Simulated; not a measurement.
# Cd6Sb2Se6, LDA: a self-consistent calculation at fixed positions

Program: an electronic-structure code (development build), plane waves with its own PAW datasets. The cell is a known structure type with other elements put in, then strained and with its atoms displaced. It was generated, and needn't be a real material.

## Input

Lengths are in Å, energies in eV and positions fractional. Keys for the starting density, mixing and convergence are left out.

```yaml
crystal:
  lattice:
    - [5.818795, 3.36115, 3.066217]
    - [-5.840516, 3.379051, 3.08784]
    - [0.004642, -6.750281, 3.088069]
  atoms:
    - { symbol: Cd, position: [0.486388, 0.289872, 0.913425] }
    - { symbol: Cd, position: [0.90141, 0.444183, 0.285337] }
    - { symbol: Cd, position: [0.262641, 0.893082, 0.447826] }
    - { symbol: Cd, position: [0.401274, 0.723105, 0.933822] }
    - { symbol: Cd, position: [0.758073, 0.964016, 0.411882] }
    - { symbol: Cd, position: [0.930573, 0.391637, 0.74603] }
    - { symbol: Sb, position: [0.987462, 0.956218, 0.974478] }
    - { symbol: Sb, position: [0.499359, 0.524255, 0.519999] }
    - { symbol: Se, position: [0.552441, 0.256797, 0.285172] }
    - { symbol: Se, position: [0.278229, 0.614672, 0.230204] }
    - { symbol: Se, position: [0.196395, 0.210141, 0.561817] }
    - { symbol: Se, position: [0.769532, 0.7927, 0.082444] }
    - { symbol: Se, position: [0.718511, 0.065205, 0.752926] }
    - { symbol: Se, position: [0.105932, 0.7496, 0.734569] }
kpoints:
  mp_grid: { grid: [3, 3, 3], shift: [0.5, 0.0, 0.0] }
magnetization:
  spin_polarized: false
scf:
  occupations: { method: fermi_dirac }
  lower_state_search: "off"
hamiltonian:
  pseudopotentials: { kind: paw }
  xc: lda
basis:
  ecutwfc: 420
```

## Result

- Free energy: -93676.2139 eV per cell, -6691.1581 eV per atom (its zero depends on the PAW datasets)
- Energy extrapolated to zero smearing: -93676.0923 eV per cell
- Valence electrons: 246
- k-points at the start of the run: 14
- Spin: not polarised

Electrons near each atom are the smooth valence density's integral over a sphere (radii in Å: Cd 1.40, Sb 1.40, Se 1.40). The spheres may overlap, only waves up to 11 Å⁻¹ are summed, and the values aren't ionic charges.

| Atom | Electrons |
|---|---|
| Cd 1 | 18.65 |
| Cd 2 | 18.66 |
| Cd 3 | 18.87 |
| Cd 4 | 18.86 |
| Cd 5 | 18.77 |
| Cd 6 | 18.69 |
| Sb 7 | 13.39 |
| Sb 8 | 13.06 |
| Se 9 | 15.03 |
| Se 10 | 15.08 |
| Se 11 | 14.95 |
| Se 12 | 15.37 |
| Se 13 | 15.03 |
| Se 14 | 15.12 |

Long-wave Fourier components of the smooth valence density, as its integral over the cell times exp(-iG·r), in electrons:

| h k l | d, Å | Re | Im |
|---|---|---|---|
| 0 0 1 | 6.832 | -8.44 | 4.21 |
| 0 1 0 | 6.831 | 2.05 | 7.27 |
| 1 0 0 | 6.801 | -3.37 | 3.50 |
| 0 1 -1 | 5.847 | -17.6 | 8.52 |
| 1 0 -1 | 5.832 | -16.0 | 0.34 |
| 1 -1 0 | 5.830 | -18.4 | 4.71 |
| 1 -1 -1 | 4.436 | 11.1 | 3.84 |
| 1 1 -1 | 4.434 | 3.77 | 12.5 |
| 1 -1 1 | 4.433 | 5.65 | -1.79 |
| 0 1 1 | 4.208 | 2.92 | 25.0 |
| 1 1 0 | 4.200 | 28.1 | 22.1 |
| 1 0 1 | 4.200 | -0.11 | 22.5 |
| 0 1 -2 | 3.538 | 32.0 | 11.2 |
| 0 2 -1 | 3.537 | -41.1 | 15.3 |

This state isn't known to be the ground state.
